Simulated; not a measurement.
# O6V2Cu2Al4Eu2, a composed functional: a self-consistent calculation at fixed positions

Program: an electronic-structure code (development build), plane waves with its own PAW datasets. The cell is a stack of two films. It was generated, and needn't be a real material.

## Input

Lengths are in Å, energies in eV and positions fractional. Keys for the starting density, mixing and convergence are left out.

```yaml
crystal:
  lattice:
    - [5.336908, -0.010432, 0.046519]
    - [2.605002, 4.84307, 0.044473]
    - [0.114987, 0.058407, 13.115679]
  atoms:
    - { symbol: O, position: [0.678455, 0.496954, 0.146901] }
    - { symbol: O, position: [0.074428, 0.728044, 0.426292] }
    - { symbol: V, position: [0.59764, 0.170468, 0.109636] }
    - { symbol: V, position: [0.007107, 0.402824, 0.398634] }
    - { symbol: O, position: [0.569855, 0.932626, 0.030056] }
    - { symbol: O, position: [0.969778, 0.170853, 0.311743] }
    - { symbol: O, position: [0.45108, 0.073956, 0.212533] }
    - { symbol: O, position: [0.852249, 0.319442, 0.500297] }
    - { symbol: Cu, position: [0.311475, 0.790808, 0.257719] }
    - { symbol: Cu, position: [0.715787, 0.013832, 0.544158] }
    - { symbol: Al, position: [0.037515, 0.66045, 0.683109] }
    - { symbol: Al, position: [0.549651, 0.648484, 0.681533] }
    - { symbol: Al, position: [0.206512, 0.813784, 0.8791] }
    - { symbol: Al, position: [0.050116, 0.144503, 0.689467] }
    - { symbol: Eu, position: [0.537418, 0.152377, 0.832207] }
    - { symbol: Eu, position: [0.876621, 0.487883, 0.924458] }
kpoints:
  mp_grid: { grid: [4, 4, 2], shift: [0.5, 0.0, 0.5] }
magnetization:
  spin_polarized: false
scf:
  occupations: { method: fermi_dirac }
  lower_state_search: "off"
hamiltonian:
  pseudopotentials: { kind: paw }
  xc: { exchange: { pbe: 0.39, b88: 0.61 }, correlation: pbe }
basis:
  ecutwfc: 420
```

## Result

- Free energy: -42206.4442 eV per cell, -2637.9028 eV per atom (its zero depends on the PAW datasets)
- Energy extrapolated to zero smearing: -42205.5362 eV per cell
- Valence electrons: 146
- k-points at the start of the run: 16
- Spin: not polarised

Electrons near each atom are the smooth valence density's integral over a sphere (radii in Å: O 0.95, V 1.40, Cu 1.40, Al 1.40, Eu 1.40). The spheres may overlap, only waves up to 11 Å⁻¹ are summed, and the values aren't ionic charges.

| Atom | Electrons |
|---|---|
| O 1 | 5.40 |
| O 2 | 5.43 |
| V 3 | 12.97 |
| V 4 | 12.90 |
| O 5 | 5.60 |
| O 6 | 5.52 |
| O 7 | 5.57 |
| O 8 | 5.61 |
| Cu 9 | 18.02 |
| Cu 10 | 18.08 |
| Al 11 | 2.03 |
| Al 12 | 1.94 |
| Al 13 | 1.94 |
| Al 14 | 1.93 |
| Eu 15 | 14.80 |
| Eu 16 | 14.72 |

Long-wave Fourier components of the smooth valence density, as its integral over the cell times exp(-iG·r), in electrons:

| h k l | d, Å | Re | Im |
|---|---|---|---|
| 0 0 1 | 13.114 | -0.67 | -17.6 |
| 0 0 2 | 6.557 | 3.29 | 12.4 |
| 0 1 0 | 4.848 | 15.8 | -13.7 |
| 1 0 0 | 4.705 | -8.54 | 25.1 |
| 1 1 0 | 4.645 | -7.93 | 4.41 |
| 0 1 1 | 4.561 | 2.66 | -4.63 |
| 0 1 -1 | 4.534 | -18.7 | -3.05 |
| 1 0 1 | 4.444 | -44.9 | 0.90 |
| 1 0 -1 | 4.413 | -6.91 | 0.45 |
| 1 1 1 | 4.406 | -30.4 | -22.1 |
| 0 0 3 | 4.371 | -23.5 | 17.9 |
| 1 1 -1 | 4.352 | 10.3 | 9.14 |
| 0 1 2 | 3.915 | -2.30 | -30.6 |
| 0 1 -2 | 3.882 | -6.62 | 10.4 |

This state isn't known to be the ground state.
